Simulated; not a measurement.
# ThBa2Cu2S5, PBEsol: a self-consistent calculation at fixed positions

Program: an electronic-structure code (development build), plane waves with its own PAW datasets. The cell is strained, with displaced atoms. It was generated, and needn't be a real material.

## Input

Lengths are in Å, energies in eV and positions fractional. Keys for the starting density, mixing and convergence are left out.

```yaml
crystal:
  lattice:
    - [0.0291, 4.269541, -0.016798]
    - [7.029355, -2.086829, -0.016207]
    - [-2.755446, 2.150056, -8.446615]
  atoms:
    - { symbol: Th, position: [0.002932, 0.007975, 0.983211] }
    - { symbol: Ba, position: [0.108152, 0.638094, 0.311919] }
    - { symbol: Ba, position: [0.778321, 0.285337, 0.729022] }
    - { symbol: Cu, position: [0.562905, 0.804525, 0.725072] }
    - { symbol: Cu, position: [0.543586, 0.13944, 0.249499] }
    - { symbol: S, position: [0.139957, 0.018476, 0.684737] }
    - { symbol: S, position: [0.846915, 0.041262, 0.340349] }
    - { symbol: S, position: [0.409014, 0.737876, 0.953476] }
    - { symbol: S, position: [0.620264, 0.338226, 0.119994] }
    - { symbol: S, position: [0.599213, 0.527962, 0.469577] }
kpoints:
  mp_grid: { grid: [5, 3, 2], shift: [0.5, 0.0, 0.0] }
magnetization:
  spin_polarized: false
scf:
  occupations: { method: fermi_dirac }
  lower_state_search: "off"
hamiltonian:
  pseudopotentials: { kind: paw }
  xc: pbesol
basis:
  ecutwfc: 420
```

## Result

- Free energy: -42394.7642 eV per cell, -4239.4764 eV per atom (its zero depends on the PAW datasets)
- Energy extrapolated to zero smearing: -42394.7604 eV per cell
- Valence electrons: 100
- k-points at the start of the run: 16
- Spin: not polarised

Electrons near each atom are the smooth valence density's integral over a sphere (radii in Å: Th 1.40, Ba 1.40, Cu 1.40, S 1.32). The spheres may overlap, only waves up to 11 Å⁻¹ are summed, and the values aren't ionic charges.

| Atom | Electrons |
|---|---|
| Th 1 | 8.55 |
| Ba 2 | 7.56 |
| Ba 3 | 7.42 |
| Cu 4 | 18.51 |
| Cu 5 | 18.98 |
| S 6 | 5.44 |
| S 7 | 5.38 |
| S 8 | 5.39 |
| S 9 | 5.45 |
| S 10 | 5.42 |

Long-wave Fourier components of the smooth valence density, as the integral over the cell of the density times exp(-iG·r), in electrons:

| h k l | d, Å | Re | Im |
|---|---|---|---|
| 0 0 1 | 8.448 | 1.51 | -1.57 |
| 0 1 0 | 6.700 | 21.8 | 0.78 |
| 0 1 -1 | 6.276 | 30.3 | -4.06 |
| 0 1 1 | 4.603 | -16.1 | -1.80 |
| 0 0 2 | 4.224 | -32.0 | -0.85 |
| 0 1 -2 | 4.206 | -9.42 | 5.72 |
| 1 0 0 | 4.052 | -24.0 | 15.6 |
| 1 -1 1 | 4.031 | -23.3 | 14.5 |
| 1 0 1 | 3.895 | 0.73 | -2.65 |
| 1 -1 0 | 3.851 | -11.7 | 5.01 |
| 0 2 -1 | 3.507 | 26.9 | 15.2 |
| 1 -1 2 | 3.457 | 19.6 | -4.71 |
| 1 0 -1 | 3.452 | 3.36 | -3.47 |
| 0 2 0 | 3.350 | -9.90 | -9.25 |

This state isn't known to be the ground state.
